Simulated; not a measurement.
# BaCo2As2, revPBE: a self-consistent calculation at fixed positions

Program: an electronic-structure code (development build), plane waves with its own PAW datasets. The cell is a known structure type with other elements put in, at an estimated volume. It was generated, and needn't be a real material.

## Input

Lengths are in Å, energies in eV and positions fractional. Keys for the starting density, mixing and convergence are left out.

```yaml
crystal:
  lattice:
    - [-2.800082, 2.78048, 0.0]
    - [0.0, 2.78048, 6.463845]
    - [2.800082, 2.78048, 0.0]
  atoms:
    - { symbol: Ba, position: [0.0, 0.0, 0.0] }
    - { symbol: Co, position: [0.75, 0.5, 0.25] }
    - { symbol: Co, position: [0.25, 0.5, 0.75] }
    - { symbol: As, position: [0.64583, 0.70834, 0.64583] }
    - { symbol: As, position: [0.35417, 0.29166, 0.35417] }
kpoints:
  mp_grid: { grid: [5, 3, 5], shift: [0.0, 0.0, 0.0] }
magnetization:
  spin_polarized: false
scf:
  occupations: { method: fermi_dirac }
  lower_state_search: "off"
hamiltonian:
  pseudopotentials: { kind: paw }
  xc: revpbe
basis:
  ecutwfc: 420
```

## Result

- Free energy: -25939.2279 eV per cell, -5187.8456 eV per atom (its zero depends on the PAW datasets)
- Energy extrapolated to zero smearing: -25939.1466 eV per cell
- Valence electrons: 74
- k-points at the start of the run: 24
- Spin: not polarised

Electrons near each atom are the smooth valence density's integral over a sphere (radii in Å: Ba 1.40, Co 1.39, As 1.40). The spheres may overlap, only waves up to 11 Å⁻¹ are summed, and the values aren't ionic charges.

| Atom | Electrons |
|---|---|
| Ba 1 | 7.42 |
| Co 2 | 16.77 |
| Co 3 | 16.77 |
| As 4 | 14.28 |
| As 5 | 14.28 |

Long-wave Fourier components of the smooth valence density, as its integral over the cell times exp(-iG·r), in electrons:

| h k l | d, Å | Re | Im |
|---|---|---|---|
| 0 1 0 | 6.464 | -31.1 | 0.00 |
| 0 0 1 | 3.774 | -9.13 | 0.00 |
| 0 1 1 | 3.774 | -9.13 | 0.00 |
| 1 0 0 | 3.774 | -9.13 | 0.00 |
| 1 1 0 | 3.774 | -9.13 | 0.00 |
| 0 2 0 | 3.232 | 11.6 | 0.00 |
| 0 1 -1 | 2.910 | 21.3 | 0.00 |
| 0 2 1 | 2.910 | 21.3 | 0.00 |
| 1 -1 0 | 2.910 | 21.3 | 0.00 |
| 1 2 0 | 2.910 | 21.3 | 0.00 |
| 1 0 -1 | 2.800 | -2.08 | 0.00 |
| 1 1 1 | 2.780 | -2.13 | 0.00 |
| 1 1 -1 | 2.569 | 20.9 | 0.00 |
| 1 -1 -1 | 2.569 | 20.9 | 0.00 |

This state isn't known to be the ground state.
